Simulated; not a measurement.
# AuBe2, a composed functional: a self-consistent calculation at fixed positions

Program: an electronic-structure code (development build), plane waves with its own PAW datasets. The cell is a known structure type with other elements put in, then strained and with its atoms displaced. It was generated, and needn't be a real material.

## Input

Lengths are in Å, energies in eV and positions fractional. Keys for the starting density, mixing and convergence are left out.

```yaml
crystal:
  lattice:
    - [0.003735, 2.608417, 2.547996]
    - [2.595864, -0.083058, 2.634789]
    - [2.427523, 2.526868, 0.085283]
  atoms:
    - { symbol: Au, position: [0.971125, 0.007605, 0.00395] }
    - { symbol: Be, position: [0.264405, 0.255144, 0.227745] }
    - { symbol: Be, position: [0.764768, 0.748182, 0.746944] }
kpoints:
  mp_grid: { grid: [6, 6, 6], shift: [0.0, 0.0, 0.0] }
magnetization:
  spin_polarized: false
scf:
  occupations: { method: fermi_dirac }
  lower_state_search: "off"
hamiltonian:
  pseudopotentials: { kind: paw }
  xc: { exchange: { rpbe: 0.46, pbe: 0.54 }, correlation: lyp }
basis:
  ecutwfc: 420
```

## Result

- Free energy: -13325.9523 eV per cell, -4441.9841 eV per atom (its zero depends on the PAW datasets)
- Energy extrapolated to zero smearing: -13325.9396 eV per cell
- Valence electrons: 23
- k-points at the start of the run: 112
- Spin: not polarised

Electrons near each atom are the smooth valence density's integral over a sphere (radii in Å: Au 1.40, Be 1.31). The spheres may overlap, only waves up to 11 Å⁻¹ are summed, and the values aren't ionic charges.

| Atom | Electrons |
|---|---|
| Au 1 | 18.55 |
| Be 2 | 2.78 |
| Be 3 | 2.79 |

Long-wave Fourier components of the smooth valence density, as its integral over the cell times exp(-iG·r), in electrons:

| h k l | d, Å | Re | Im |
|---|---|---|---|
| 0 1 0 | 3.081 | 11.9 | -0.57 |
| 1 1 1 | 2.951 | 11.4 | 1.27 |
| 1 0 0 | 2.941 | 11.2 | 2.11 |
| 0 0 1 | 2.818 | 11.0 | -0.28 |
| 1 0 1 | 2.605 | 9.22 | 1.62 |
| 1 1 0 | 2.544 | 9.06 | 1.42 |
| 0 1 1 | 2.502 | 8.98 | -0.77 |
| 1 -1 0 | 1.865 | 6.00 | 1.37 |
| 1 2 1 | 1.848 | 6.01 | 0.36 |
| 2 1 1 | 1.823 | 5.61 | 1.66 |
| 0 1 -1 | 1.818 | 5.83 | -0.14 |
| 1 1 2 | 1.749 | 5.33 | 0.45 |
| 1 0 -1 | 1.726 | 5.08 | 1.07 |
| 1 -1 1 | 1.600 | 4.26 | 0.91 |

This state isn't known to be the ground state.
